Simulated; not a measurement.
# Sc2Zn6, r2SCAN: a self-consistent calculation at fixed positions

Program: an electronic-structure code (development build), plane waves with its own PAW datasets. The cell is a known structure type with other elements put in, at an estimated volume. It was generated, and needn't be a real material.

## Input

Lengths are in Å, energies in eV and positions fractional. Keys for the starting density, mixing and convergence are left out.

```yaml
crystal:
  lattice:
    - [2.792397, 4.836572, 0.0]
    - [-2.792397, 4.836572, 0.0]
    - [0.0, 0.0, 4.281675]
  atoms:
    - { symbol: Sc, position: [0.3333, 0.3334, 0.25] }
    - { symbol: Sc, position: [0.6666, 0.6667, 0.75] }
    - { symbol: Zn, position: [0.833, 0.833, 0.25] }
    - { symbol: Zn, position: [0.167, 0.666, 0.75] }
    - { symbol: Zn, position: [0.334, 0.833, 0.25] }
    - { symbol: Zn, position: [0.167, 0.167, 0.75] }
    - { symbol: Zn, position: [0.833, 0.334, 0.25] }
    - { symbol: Zn, position: [0.666, 0.167, 0.75] }
kpoints:
  mp_grid: { grid: [4, 4, 4], shift: [0.0, 0.0, 0.5] }
magnetization:
  spin_polarized: false
scf:
  occupations: { method: fermi_dirac }
  lower_state_search: "off"
hamiltonian:
  pseudopotentials: { kind: paw }
  xc: r2scan
basis:
  ecutwfc: 500
```

## Result

- Free energy: -24237.2790 eV per cell, -3029.6599 eV per atom (its zero depends on the PAW datasets)
- Energy extrapolated to zero smearing: -24237.2010 eV per cell
- Valence electrons: 94
- k-points at the start of the run: 14
- Spin: not polarised

Electrons near each atom are the smooth valence density's integral over a sphere (radii in Å: Sc 1.40, Zn 1.40). The spheres may overlap, only waves up to 11 Å⁻¹ are summed, and the values aren't ionic charges.

| Atom | Electrons |
|---|---|
| Sc 1 | 9.80 |
| Sc 2 | 9.80 |
| Zn 3 | 11.53 |
| Zn 4 | 11.53 |
| Zn 5 | 11.53 |
| Zn 6 | 11.53 |
| Zn 7 | 11.53 |
| Zn 8 | 11.53 |

Long-wave Fourier components of the smooth valence density, as its integral over the cell times exp(-iG·r), in electrons:

| h k l | d, Å | Re | Im |
|---|---|---|---|
| 0 1 0 | 4.837 | 1.48 | 0.00 |
| 1 0 0 | 4.837 | 1.48 | 0.00 |
| 1 1 0 | 4.837 | 1.48 | 0.00 |
| 0 1 1 | 3.206 | 3.67 | 0.00 |
| 0 1 -1 | 3.206 | -3.67 | 0.00 |
| 1 0 1 | 3.206 | 3.67 | 0.00 |
| 1 0 -1 | 3.206 | -3.67 | 0.00 |
| 1 1 1 | 3.206 | -3.66 | 0.00 |
| 1 1 -1 | 3.206 | 3.66 | 0.00 |
| 1 -1 0 | 2.792 | -4.50 | 0.01 |
| 1 2 0 | 2.792 | -4.50 | 0.00 |
| 2 1 0 | 2.792 | -4.50 | 0.00 |
| 0 2 0 | 2.418 | -27.2 | 0.00 |
| 2 0 0 | 2.418 | -27.2 | 0.00 |

This state isn't known to be the ground state.
